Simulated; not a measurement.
# Se8Lu4Cd2, r2SCAN: a self-consistent calculation at fixed positions

Program: an electronic-structure code (development build), plane waves with its own PAW datasets. The cell is a known structure type with other elements put in, at an estimated volume, with no exact symmetry. It was generated, and needn't be a real material.

## Input

Lengths are in Å, energies in eV and positions fractional. Keys for the starting density, mixing and convergence are left out.

```yaml
crystal:
  lattice:
    - [-0.07009828, 5.67425686, 5.59589933]
    - [5.95228092, -0.23408323, 5.75988428]
    - [5.79039548, 5.67635736, -0.07219878]
  atoms:
    - { symbol: Se, position: [0.379278, 0.351543, 0.375988] }
    - { symbol: Se, position: [0.390289, 0.822948, 0.881262] }
    - { symbol: Se, position: [0.39473, 0.398274, 0.832602] }
    - { symbol: Se, position: [0.841191, 0.331416, 0.897888] }
    - { symbol: Se, position: [0.845902, 0.386974, 0.38537] }
    - { symbol: Se, position: [0.824624, 0.893977, 0.896686] }
    - { symbol: Se, position: [0.405035, 0.813905, 0.394711] }
    - { symbol: Se, position: [0.867194, 0.900816, 0.381403] }
    - { symbol: Lu, position: [0.697064, 0.608378, 0.576917] }
    - { symbol: Lu, position: [0.115897, 0.616517, 0.629795] }
    - { symbol: Lu, position: [0.679571, 0.592833, 0.094334] }
    - { symbol: Lu, position: [0.584836, 0.128456, 0.632318] }
    - { symbol: Cd, position: [0.991534, 0.008035, 0.978137] }
    - { symbol: Cd, position: [0.212766, 0.26805, 0.238306] }
kpoints:
  mp_grid: { grid: [3, 3, 3], shift: [0.0, 0.0, 0.0] }
magnetization:
  spin_polarized: false
scf:
  occupations: { method: fermi_dirac }
  lower_state_search: "off"
hamiltonian:
  pseudopotentials: { kind: paw }
  xc: r2scan
basis:
  ecutwfc: 500
```

## Result

- Free energy: -119356.4413 eV per cell, -8525.4601 eV per atom (its zero depends on the PAW datasets)
- Energy extrapolated to zero smearing: -119356.4410 eV per cell
- Valence electrons: 268
- k-points at the start of the run: 14
- Spin: not polarised

Electrons near each atom are the smooth valence density's integral over a sphere (radii in Å: Se 1.40, Lu 1.40, Cd 1.40). The spheres may overlap, only waves up to 11 Å⁻¹ are summed, and the values aren't ionic charges.

| Atom | Electrons |
|---|---|
| Se 1 | 15.15 |
| Se 2 | 15.08 |
| Se 3 | 15.14 |
| Se 4 | 15.32 |
| Se 5 | 15.38 |
| Se 6 | 15.24 |
| Se 7 | 15.08 |
| Se 8 | 15.16 |
| Lu 9 | 22.90 |
| Lu 10 | 22.68 |
| Lu 11 | 22.80 |
| Lu 12 | 22.74 |
| Cd 13 | 18.96 |
| Cd 14 | 18.69 |

Long-wave Fourier components of the smooth valence density, as the integral over the cell of the density times exp(-iG·r), in electrons:

| h k l | d, Å | Re | Im |
|---|---|---|---|
| 0 1 0 | 6.916 | -24.8 | 8.10 |
| 0 0 1 | 6.668 | -15.0 | 16.8 |
| 1 0 0 | 6.656 | -10.6 | 33.1 |
| 1 1 1 | 6.553 | -8.96 | -12.8 |
| 0 1 1 | 5.902 | 6.16 | 1.94 |
| 1 0 1 | 5.785 | 7.66 | -2.13 |
| 1 1 0 | 5.710 | -2.63 | 0.07 |
| 1 -1 0 | 4.215 | 27.7 | -3.15 |
| 0 1 -1 | 4.149 | 33.5 | -6.94 |
| 1 2 1 | 4.134 | 32.6 | -9.88 |
| 1 0 -1 | 4.074 | 27.1 | 12.1 |
| 1 1 2 | 4.053 | 31.5 | 4.60 |
| 2 1 1 | 3.984 | 28.5 | 11.3 |
| 0 2 1 | 3.610 | 43.1 | 39.0 |

This state isn't known to be the ground state.
